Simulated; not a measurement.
# Cr2S4, a composed functional: a self-consistent calculation at fixed positions

Program: an electronic-structure code (development build), plane waves with its own PAW datasets. The cell is a known structure type with other elements put in, at an estimated volume. It was generated, and needn't be a real material.

## Input

Lengths are in Å, energies in eV and positions fractional. Keys for the starting density, mixing and convergence are left out.

```yaml
crystal:
  lattice:
    - [4.536876, 0.0, 0.0]
    - [0.0, 5.537918, 0.0]
    - [0.0, 0.0, 3.453306]
  atoms:
    - { symbol: Cr, position: [0.0, 0.0, 0.0], spin: 3.0 }
    - { symbol: Cr, position: [0.5, 0.5, 0.5], spin: 3.0 }
    - { symbol: S, position: [0.1999, 0.37804, 0.0], spin: 0.0 }
    - { symbol: S, position: [0.8001, 0.62196, 0.0], spin: 0.0 }
    - { symbol: S, position: [0.6999, 0.12196, 0.5], spin: 0.0 }
    - { symbol: S, position: [0.3001, 0.87804, 0.5], spin: 0.0 }
kpoints:
  mp_grid: { grid: [2, 2, 3], shift: [0, 0, 0] }
magnetization:
  spin_polarized: true
scf:
  occupations: { method: gaussian, width: 0.0155 }
hamiltonian:
  pseudopotentials: { kind: paw }
  xc:
    exchange: pbe
    correlation: pbe
    exx: { coeff: 0.138, omega: 0.321 }
basis:
  ecutwfc: 420
```

## Result

The hybrid ran on the mesh above. Its free energy and density were then corrected to a 4×3×5 mesh, by adding the change that a PBE run showed between the two meshes.

- Free energy: -10366.6802 eV per cell, -1727.7800 eV per atom (its zero depends on the PAW datasets)
- Valence electrons: 52
- Spin: collinear
- Total spin moment of the cell: about 4.0 μB

Electrons near each atom are the smooth valence density's integral over a sphere (radii in Å: Cr 1.40, S 1.32). The spheres may overlap, only waves up to 11 Å⁻¹ are summed, and the values aren't ionic charges. The spin moments are the program's own, from other spheres that don't overlap.

| Atom | Electrons | Spin moment, μB |
|---|---|---|
| Cr 1 | 13.97 | 2.13 |
| Cr 2 | 13.97 | 2.13 |
| S 3 | 5.63 | -0.16 |
| S 4 | 5.63 | -0.16 |
| S 5 | 5.63 | -0.16 |
| S 6 | 5.63 | -0.16 |

Long-wave Fourier components of the smooth valence density, as the integral over the cell of the density times exp(-iG·r), in electrons:

| h k l | d, Å | Re | Im |
|---|---|---|---|
| 1 1 0 | 3.510 | 17.7 | 0.00 |
| 1 -1 0 | 3.510 | 17.7 | 0.00 |
| 0 1 1 | 2.930 | 11.3 | 0.00 |
| 0 1 -1 | 2.930 | 11.3 | 0.00 |
| 0 2 0 | 2.769 | 18.0 | 0.00 |
| 1 0 1 | 2.748 | 20.3 | 0.00 |
| 1 0 -1 | 2.748 | 20.3 | 0.00 |
| 1 1 1 | 2.462 | -4.52 | 0.00 |
| 1 1 -1 | 2.462 | -4.51 | 0.00 |
| 1 -1 1 | 2.462 | 4.51 | 0.00 |
| 1 -1 -1 | 2.462 | 4.52 | 0.00 |
| 1 2 0 | 2.364 | 5.88 | 0.00 |
| 1 -2 0 | 2.364 | -5.88 | 0.00 |
| 2 0 0 | 2.268 | 10.4 | 0.00 |

This state isn't known to be the ground state. The atoms' spin moments are those before the correction to the finer mesh. A hybrid can settle in a wrong state on a partly filled d or f shell, so these values are doubtful.
